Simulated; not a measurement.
# HoInAg2, a composed functional: a self-consistent calculation at fixed positions

Program: an electronic-structure code (development build), plane waves with its own PAW datasets. The cell is strained, with displaced atoms. It was generated, and needn't be a real material.

## Input

Lengths are in Å, energies in eV and positions fractional. Keys for the starting density, mixing and convergence are left out.

```yaml
crystal:
  lattice:
    - [-0.006672, 3.49093, 3.421788]
    - [3.49136, -0.027169, 3.442285]
    - [3.500746, 3.520812, -0.036555]
  atoms:
    - { symbol: Ho, position: [0.979556, 0.018902, 0.995488] }
    - { symbol: In, position: [0.53823, 0.494534, 0.468565] }
    - { symbol: Ag, position: [0.264911, 0.240133, 0.166194] }
    - { symbol: Ag, position: [0.755578, 0.741094, 0.79117] }
kpoints:
  mp_grid: { grid: [5, 5, 5], shift: [0.0, 0.5, 0.0] }
magnetization:
  spin_polarized: false
scf:
  occupations: { method: fermi_dirac, width: 0.1143 }
  lower_state_search: "off"
hamiltonian:
  pseudopotentials: { kind: paw }
  xc: { exchange: { slater: 0.11, pbe: 0.89 }, correlation: pbe }
basis:
  ecutwfc: 420
```

## Result

- Free energy: -32001.9011 eV per cell, -8000.4753 eV per atom (its zero depends on the PAW datasets)
- Energy extrapolated to zero smearing: -32001.4696 eV per cell
- Valence electrons: 72
- k-points at the start of the run: 63
- Spin: not polarised

Electrons near each atom are the smooth valence density's integral over a sphere (radii in Å: Ho 1.40, In 1.40, Ag 1.40). The spheres may overlap, only waves up to 11 Å⁻¹ are summed, and the values aren't ionic charges.

| Atom | Electrons |
|---|---|
| Ho 1 | 19.02 |
| In 2 | 11.50 |
| Ag 3 | 18.16 |
| Ag 4 | 18.15 |

Long-wave Fourier components of the smooth valence density, as its integral over the cell times exp(-iG·r), in electrons:

| h k l | d, Å | Re | Im |
|---|---|---|---|
| 0 0 1 | 4.058 | 18.2 | 0.14 |
| 0 1 0 | 4.044 | 6.64 | -2.22 |
| 1 0 0 | 4.012 | 5.90 | 4.34 |
| 1 1 1 | 4.002 | -4.00 | -0.69 |
| 1 0 1 | 3.519 | -2.73 | 0.16 |
| 0 1 1 | 3.499 | -2.08 | -4.33 |
| 1 1 0 | 3.450 | -4.59 | -1.44 |
| 0 1 -1 | 2.484 | 37.6 | -4.22 |
| 1 1 2 | 2.482 | 32.8 | 5.98 |
| 1 -1 0 | 2.481 | 38.6 | -1.45 |
| 1 0 -1 | 2.462 | 36.2 | -5.25 |
| 1 2 1 | 2.451 | 37.0 | 2.91 |
| 2 1 1 | 2.444 | 37.2 | 1.69 |
| 1 0 2 | 2.128 | -7.22 | -1.42 |

This state isn't known to be the ground state.
